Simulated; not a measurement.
# Ta2S4, a composed functional: a self-consistent calculation at fixed positions

Program: an electronic-structure code (development build), plane waves with its own PAW datasets. The cell is a crystal's, with a point defect. It was generated, and needn't be a real material.

## Input

Lengths are in Å, energies in eV and positions fractional. Keys for the starting density, mixing and convergence are left out.

```yaml
crystal:
  lattice:
    - [3.469698, 0.035567, 0.01057]
    - [-1.704047, 2.883473, -0.007252]
    - [0.038583, -0.008291, 12.499202]
  atoms:
    - { symbol: Ta, position: [0.972991, 0.042417, 0.224459] }
    - { symbol: S, position: [0.994625, 0.019758, 0.753712] }
    - { symbol: S, position: [0.293877, 0.662252, 0.118313] }
    - { symbol: S, position: [0.679927, 0.326429, 0.624487] }
    - { symbol: S, position: [0.315696, 0.680584, 0.374322] }
    - { symbol: Ta, position: [0.667466, 0.366527, 0.887304] }
kpoints:
  mp_grid: { grid: [4, 4, 1], shift: [0, 0, 0] }
magnetization:
  spin_polarized: false
scf:
  occupations: { method: fermi_dirac }
hamiltonian:
  pseudopotentials: { kind: paw }
  xc:
    exchange: pbe
    correlation: pbe
    exx: { coeff: 0.357, omega: 0.169 }
total_charge: -2
basis:
  ecutwfc: 420
```

## Result

The hybrid ran on the mesh above. Its free energy and density were then corrected to a 6×6×2 mesh, by adding the change that a PBE run showed between the two meshes.

- Free energy: -23456.6628 eV per cell, -3909.4438 eV per atom (its zero depends on the PAW datasets)
- Valence electrons: 52
- k-points at the start of the run: 10
- Spin: not polarised

Electrons near each atom are the smooth valence density's integral over a sphere (radii in Å: Ta 1.40, S 1.32). The spheres may overlap, only waves up to 11 Å⁻¹ are summed, and the values aren't ionic charges.

| Atom | Electrons |
|---|---|
| Ta 1 | 11.44 |
| S 2 | 5.55 |
| S 3 | 5.86 |
| S 4 | 5.28 |
| S 5 | 5.37 |
| Ta 6 | 11.02 |

Long-wave Fourier components of the smooth valence density, as its integral over the cell times exp(-iG·r), in electrons:

| h k l | d, Å | Re | Im |
|---|---|---|---|
| 0 0 1 | 12.499 | 7.62 | -2.33 |
| 0 0 2 | 6.250 | -13.1 | 2.63 |
| 0 0 3 | 4.166 | -5.93 | 8.67 |
| 0 0 4 | 3.125 | -6.93 | 5.24 |
| 1 0 0 | 3.005 | 3.04 | 4.02 |
| 1 -1 0 | 2.950 | 1.33 | -0.91 |
| 1 0 1 | 2.925 | -7.67 | -2.83 |
| 1 0 -1 | 2.919 | 7.11 | 7.64 |
| 0 1 0 | 2.901 | 0.89 | -4.20 |
| 1 -1 1 | 2.875 | 10.4 | -5.64 |
| 1 -1 -1 | 2.868 | -9.18 | 0.75 |
| 0 1 -1 | 2.827 | -7.26 | 3.15 |
| 0 1 1 | 2.825 | 4.45 | -7.33 |
| 1 0 2 | 2.713 | -10.6 | -4.27 |

This state isn't known to be the ground state.
